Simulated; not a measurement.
# Mn2Sb2S4Br2, a composed functional: a self-consistent calculation at fixed positions

Program: an electronic-structure code (development build), plane waves with its own PAW datasets. The cell is strained, with displaced atoms. It was generated, and needn't be a real material.

## Input

Lengths are in Å, energies in eV and positions fractional. Keys for the starting density, mixing and convergence are left out.

```yaml
crystal:
  lattice:
    - [-0.011308, 3.908698, 0.002147]
    - [6.495482, -1.972949, -0.059415]
    - [0.259647, -0.005834, -9.763255]
  atoms:
    - { symbol: Mn, position: [0.987474, 0.030543, 0.524427] }
    - { symbol: Sb, position: [0.330545, 0.639887, 0.790557] }
    - { symbol: Sb, position: [0.713317, 0.411706, 0.213851] }
    - { symbol: S, position: [0.92115, 0.807691, 0.771876] }
    - { symbol: S, position: [0.129483, 0.166842, 0.254585] }
    - { symbol: Br, position: [0.335096, 0.659166, 0.424736] }
    - { symbol: Br, position: [0.66397, 0.262401, 0.561774] }
    - { symbol: S, position: [0.362738, 0.696519, 0.026104] }
    - { symbol: S, position: [0.708346, 0.283123, 0.959207] }
    - { symbol: Mn, position: [0.007023, 0.00371, 0.97846] }
kpoints:
  mp_grid: { grid: [5, 3, 2], shift: [0.5, 0.0, 0.5] }
magnetization:
  spin_polarized: false
scf:
  occupations: { method: fermi_dirac }
  lower_state_search: "off"
hamiltonian:
  pseudopotentials: { kind: paw }
  xc: { exchange: { slater: 0.23, rpbe: 0.77 }, correlation: lyp }
basis:
  ecutwfc: 420
```

## Result

- Free energy: -29737.8677 eV per cell, -2973.7868 eV per atom (its zero depends on the PAW datasets)
- Energy extrapolated to zero smearing: -29737.6056 eV per cell
- Valence electrons: 98
- k-points at the start of the run: 15
- Spin: not polarised

Electrons near each atom are the smooth valence density's integral over a sphere (radii in Å: Mn 1.40, Sb 1.40, S 1.32, Br 1.40). The spheres may overlap, only waves up to 11 Å⁻¹ are summed, and the values aren't ionic charges.

| Atom | Electrons |
|---|---|
| Mn 1 | 14.02 |
| Sb 2 | 13.44 |
| Sb 3 | 12.92 |
| S 4 | 5.71 |
| S 5 | 5.29 |
| Br 6 | 6.01 |
| Br 7 | 6.11 |
| S 8 | 5.31 |
| S 9 | 5.17 |
| Mn 10 | 13.99 |

Long-wave Fourier components of the smooth valence density, as its integral over the cell times exp(-iG·r), in electrons:

| h k l | d, Å | Re | Im |
|---|---|---|---|
| 0 0 1 | 9.761 | 6.49 | 3.97 |
| 0 1 0 | 6.486 | 5.65 | -0.46 |
| 0 1 1 | 5.493 | -20.6 | 11.4 |
| 0 1 -1 | 5.316 | 13.8 | -2.14 |
| 0 0 2 | 4.880 | 9.58 | 3.00 |
| 0 1 2 | 3.968 | 19.3 | -6.29 |
| 0 1 -2 | 3.835 | 40.2 | -4.52 |
| 1 -1 0 | 3.748 | 12.0 | 4.06 |
| 1 0 0 | 3.736 | 14.1 | 1.14 |
| 1 -1 -1 | 3.513 | 11.3 | -4.19 |
| 1 0 1 | 3.500 | 9.06 | 1.18 |
| 1 -1 1 | 3.486 | -13.6 | -1.71 |
| 1 0 -1 | 3.479 | -10.8 | -2.21 |
| 0 0 3 | 3.253 | -10.0 | 10.2 |

This state isn't known to be the ground state.
